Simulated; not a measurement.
# Pb8La4C4N8Hg4, a composed functional: a self-consistent calculation at fixed positions

Program: an electronic-structure code (development build), plane waves with its own PAW datasets. The cell is a stack of two films. It was generated, and needn't be a real material.

## Input

Lengths are in Å, energies in eV and positions fractional. Keys for the starting density, mixing and convergence are left out.

```yaml
crystal:
  lattice:
    - [6.567327, 0.040798, -0.02855]
    - [-2.709702, -5.285866, 0.004262]
    - [-0.076848, 0.024693, 17.648646]
  atoms:
    - { symbol: Pb, position: [0.966154, 0.630426, 0.541004] }
    - { symbol: Pb, position: [0.130631, 0.463469, 0.245774] }
    - { symbol: Pb, position: [0.934405, 0.121157, 0.550908] }
    - { symbol: Pb, position: [0.622492, 0.97735, 0.240838] }
    - { symbol: Pb, position: [0.451896, 0.129976, 0.546521] }
    - { symbol: Pb, position: [0.599222, 0.474046, 0.242229] }
    - { symbol: La, position: [0.443823, 0.626322, 0.437575] }
    - { symbol: La, position: [0.10793, 0.9401, 0.131218] }
    - { symbol: La, position: [0.429997, 0.605019, 0.048388] }
    - { symbol: La, position: [0.103343, 0.95746, 0.359541] }
    - { symbol: Pb, position: [0.770773, 0.289111, 0.403411] }
    - { symbol: Pb, position: [0.806552, 0.314826, 0.091138] }
    - { symbol: C, position: [0.576337, 0.445471, 0.949952] }
    - { symbol: C, position: [0.609095, 0.570646, 0.756895] }
    - { symbol: C, position: [0.099684, 0.58115, 0.859291] }
    - { symbol: C, position: [0.065785, 0.448194, 0.665615] }
    - { symbol: "N", position: [0.550231, 0.201453, 0.943998] }
    - { symbol: "N", position: [0.616186, 0.822226, 0.755715] }
    - { symbol: "N", position: [0.133009, 0.844306, 0.852846] }
    - { symbol: "N", position: [0.072183, 0.207455, 0.665995] }
    - { symbol: "N", position: [0.632839, 0.655361, 0.948833] }
    - { symbol: "N", position: [0.548237, 0.363652, 0.757514] }
    - { symbol: "N", position: [0.038616, 0.372292, 0.852494] }
    - { symbol: "N", position: [0.143622, 0.679847, 0.664082] }
    - { symbol: Hg, position: [0.112503, 0.0389, 0.955473] }
    - { symbol: Hg, position: [0.072786, 0.013766, 0.762097] }
    - { symbol: Hg, position: [0.604689, 0.052483, 0.854958] }
    - { symbol: Hg, position: [0.612081, 0.044181, 0.665051] }
kpoints:
  mp_grid: { grid: [3, 4, 1], shift: [0.5, 0.0, 0.5] }
magnetization:
  spin_polarized: false
scf:
  occupations: { method: fermi_dirac, width: 0.0981 }
  lower_state_search: "off"
hamiltonian:
  pseudopotentials: { kind: paw }
  xc: { exchange: { slater: 0.54, rpbe: 0.46 }, correlation: vwn5 }
basis:
  ecutwfc: 420
```

## Result

- Free energy: -177995.4541 eV per cell, -6356.9805 eV per atom (its zero depends on the PAW datasets)
- Energy extrapolated to zero smearing: -177995.2575 eV per cell
- Valence electrons: 292
- k-points at the start of the run: 7
- Spin: not polarised

Electrons near each atom are the smooth valence density's integral over a sphere (radii in Å: Pb 1.40, La 1.40, C 1.06, N 1.02, Hg 1.40). The spheres may overlap, only waves up to 11 Å⁻¹ are summed, and the values aren't ionic charges.

| Atom | Electrons |
|---|---|
| Pb 1 | 12.18 |
| Pb 2 | 12.14 |
| Pb 3 | 12.26 |
| Pb 4 | 12.14 |
| Pb 5 | 12.25 |
| Pb 6 | 12.15 |
| La 7 | 8.19 |
| La 8 | 8.20 |
| La 9 | 8.37 |
| La 10 | 8.19 |
| Pb 11 | 12.14 |
| Pb 12 | 12.06 |
| C 13 | 5.30 |
| C 14 | 5.07 |
| C 15 | 4.99 |
| C 16 | 4.71 |
| N 17 | 5.14 |
| N 18 | 4.96 |
| N 19 | 5.00 |
| N 20 | 5.05 |
| N 21 | 5.60 |
| N 22 | 5.49 |
| N 23 | 5.44 |
| N 24 | 5.21 |
| Hg 25 | 18.64 |
| Hg 26 | 18.74 |
| Hg 27 | 18.75 |
| Hg 28 | 18.83 |

Long-wave Fourier components of the smooth valence density, as its integral over the cell times exp(-iG·r), in electrons:

| h k l | d, Å | Re | Im |
|---|---|---|---|
| 0 0 1 | 17.648 | 1.05 | 31.0 |
| 0 0 2 | 8.824 | -13.4 | 2.08 |
| 0 0 3 | 5.883 | -7.88 | 22.3 |
| 1 0 0 | 5.825 | 5.71 | 18.7 |
| 1 0 -1 | 5.547 | -8.74 | -13.9 |
| 1 0 1 | 5.517 | -1.91 | -3.83 |
| 1 -1 0 | 5.315 | -18.8 | -2.35 |
| 0 1 0 | 5.269 | 43.3 | -31.4 |
| 1 -1 -1 | 5.096 | 18.1 | -5.78 |
| 1 -1 1 | 5.081 | 24.6 | -6.00 |
| 0 1 -1 | 5.053 | 0.24 | -44.2 |
| 0 1 1 | 5.045 | 8.38 | 49.6 |
| 1 0 -2 | 4.882 | 4.14 | 1.28 |
| 1 0 2 | 4.841 | 12.6 | -9.83 |

This state isn't known to be the ground state.
